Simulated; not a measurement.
# O6La2Al2, r2SCAN: a self-consistent calculation at fixed positions

Program: an electronic-structure code (development build), plane waves with its own PAW datasets. The cell is a known structure type with other elements put in, then strained and with its atoms displaced. It was generated, and needn't be a real material.

## Input

Lengths are in Å, energies in eV and positions fractional. Keys for the starting density, mixing and convergence are left out.

```yaml
crystal:
  lattice:
    - [2.762757, 1.633847, 4.488003]
    - [-2.802519, 1.59115, 4.527697]
    - [-0.056857, -3.190278, 4.495501]
  atoms:
    - { symbol: O, position: [0.82187, 0.674629, 0.281884] }
    - { symbol: O, position: [0.245333, 0.84727, 0.65064] }
    - { symbol: O, position: [0.607501, 0.273701, 0.813213] }
    - { symbol: O, position: [0.205099, 0.277224, 0.760821] }
    - { symbol: O, position: [0.755312, 0.166956, 0.334199] }
    - { symbol: O, position: [0.284979, 0.77783, 0.169318] }
    - { symbol: La, position: [0.268971, 0.221608, 0.213191] }
    - { symbol: La, position: [0.770807, 0.749059, 0.730973] }
    - { symbol: Al, position: [0.992024, 0.005346, 0.98723] }
    - { symbol: Al, position: [0.469705, 0.49997, 0.553386] }
kpoints:
  mp_grid: { grid: [4, 4, 4], shift: [0.5, 0.0, 0.0] }
magnetization:
  spin_polarized: false
scf:
  occupations: { method: cold, width: 0.1061 }
  lower_state_search: "off"
hamiltonian:
  pseudopotentials: { kind: paw }
  xc: r2scan
basis:
  ecutwfc: 500
```

## Result

- Free energy: -17038.1029 eV per cell, -1703.8103 eV per atom (its zero depends on the PAW datasets)
- Energy extrapolated to zero smearing: -17038.1029 eV per cell
- Valence electrons: 64
- k-points at the start of the run: 32
- Spin: not polarised

Electrons near each atom are the smooth valence density's integral over a sphere (radii in Å: O 0.95, La 1.40, Al 1.40). The spheres may overlap, only waves up to 11 Å⁻¹ are summed, and the values aren't ionic charges.

| Atom | Electrons |
|---|---|
| O 1 | 5.72 |
| O 2 | 5.82 |
| O 3 | 5.98 |
| O 4 | 5.81 |
| O 5 | 5.74 |
| O 6 | 5.75 |
| La 7 | 8.43 |
| La 8 | 8.20 |
| Al 9 | 2.99 |
| Al 10 | 4.00 |

Long-wave Fourier components of the smooth valence density, as the integral over the cell of the density times exp(-iG·r), in electrons:

| h k l | d, Å | Re | Im |
|---|---|---|---|
| 1 0 0 | 4.548 | -1.11 | -2.55 |
| 0 1 0 | 4.530 | 3.70 | -0.76 |
| 0 0 1 | 4.517 | -1.11 | 0.54 |
| 1 1 1 | 4.503 | -2.45 | -0.42 |
| 0 1 1 | 3.957 | -0.21 | -4.23 |
| 1 1 0 | 3.924 | -2.49 | 0.99 |
| 1 0 1 | 3.876 | -1.44 | -6.34 |
| 1 0 -1 | 2.794 | -4.07 | -0.68 |
| 1 -1 0 | 2.782 | 0.22 | -6.94 |
| 1 2 1 | 2.779 | -0.14 | 1.77 |
| 2 1 1 | 2.759 | 2.73 | -2.42 |
| 0 1 -1 | 2.757 | -4.33 | -1.31 |
| 1 1 2 | 2.756 | 0.38 | -2.43 |
| 1 -1 -1 | 2.390 | -0.92 | -3.51 |

This state isn't known to be the ground state.
